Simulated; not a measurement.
# Cu2Fe2Se4, BLYP: a self-consistent calculation at fixed positions

Program: an electronic-structure code (development build), plane waves with its own PAW datasets. The cell is a known structure type with other elements put in, at an estimated volume. It was generated, and needn't be a real material.

## Input

Lengths are in Å, energies in eV and positions fractional. Keys for the starting density, mixing and convergence are left out.

```yaml
crystal:
  lattice:
    - [0.0, 5.409558, 0.0]
    - [5.409558, 0.0, 0.0]
    - [2.704779, 2.704779, -5.307415]
  atoms:
    - { symbol: Cu, position: [0.0, 0.0, 0.0] }
    - { symbol: Cu, position: [0.75, 0.25, 0.5] }
    - { symbol: Fe, position: [0.5, 0.5, 0.0] }
    - { symbol: Fe, position: [0.25, 0.75, 0.5] }
    - { symbol: Se, position: [0.375, 0.37562, 0.75] }
    - { symbol: Se, position: [0.62438, 0.125, 0.25] }
    - { symbol: Se, position: [0.875, 0.87438, 0.75] }
    - { symbol: Se, position: [0.12562, 0.625, 0.25] }
kpoints:
  mp_grid: { grid: [4, 4, 4], shift: [0.0, 0.0, 0.5] }
magnetization:
  spin_polarized: false
scf:
  occupations: { method: fermi_dirac }
  lower_state_search: "off"
hamiltonian:
  pseudopotentials: { kind: paw }
  xc: blyp
basis:
  ecutwfc: 420
```

## Result

- Free energy: -44166.2551 eV per cell, -5520.7819 eV per atom (its zero depends on the PAW datasets)
- Energy extrapolated to zero smearing: -44166.1228 eV per cell
- Valence electrons: 134
- k-points at the start of the run: 11
- Spin: not polarised

Electrons near each atom are the smooth valence density's integral over a sphere (radii in Å: Cu 1.40, Fe 1.40, Se 1.40). The spheres may overlap, only waves up to 11 Å⁻¹ are summed, and the values aren't ionic charges.

| Atom | Electrons |
|---|---|
| Cu 1 | 18.87 |
| Cu 2 | 18.87 |
| Fe 3 | 15.85 |
| Fe 4 | 15.85 |
| Se 5 | 15.31 |
| Se 6 | 15.31 |
| Se 7 | 15.31 |
| Se 8 | 15.31 |

Long-wave Fourier components of the smooth valence density, as the integral over the cell of the density times exp(-iG·r), in electrons:

| h k l | d, Å | Re | Im |
|---|---|---|---|
| 0 1 0 | 4.820 | 3.01 | -3.01 |
| 0 1 1 | 4.820 | 3.01 | 3.01 |
| 1 0 0 | 4.820 | 3.01 | 3.01 |
| 1 0 1 | 4.820 | 3.01 | -3.01 |
| 1 1 0 | 3.103 | 52.9 | 44.5 |
| 1 1 2 | 3.103 | 52.9 | -44.5 |
| 1 -1 1 | 3.103 | 52.9 | 44.5 |
| 1 -1 -1 | 3.103 | 52.9 | -44.5 |
| 0 1 2 | 2.961 | 3.19 | -3.19 |
| 0 1 -1 | 2.961 | 3.19 | 3.19 |
| 1 0 2 | 2.961 | 3.19 | 3.19 |
| 1 0 -1 | 2.961 | 3.19 | -3.19 |
| 0 2 1 | 2.705 | 8.66 | 0.00 |
| 2 0 1 | 2.705 | 8.66 | 0.00 |

This state isn't known to be the ground state. Spin polarisation was switched off, and a magnetic state may lie much lower.
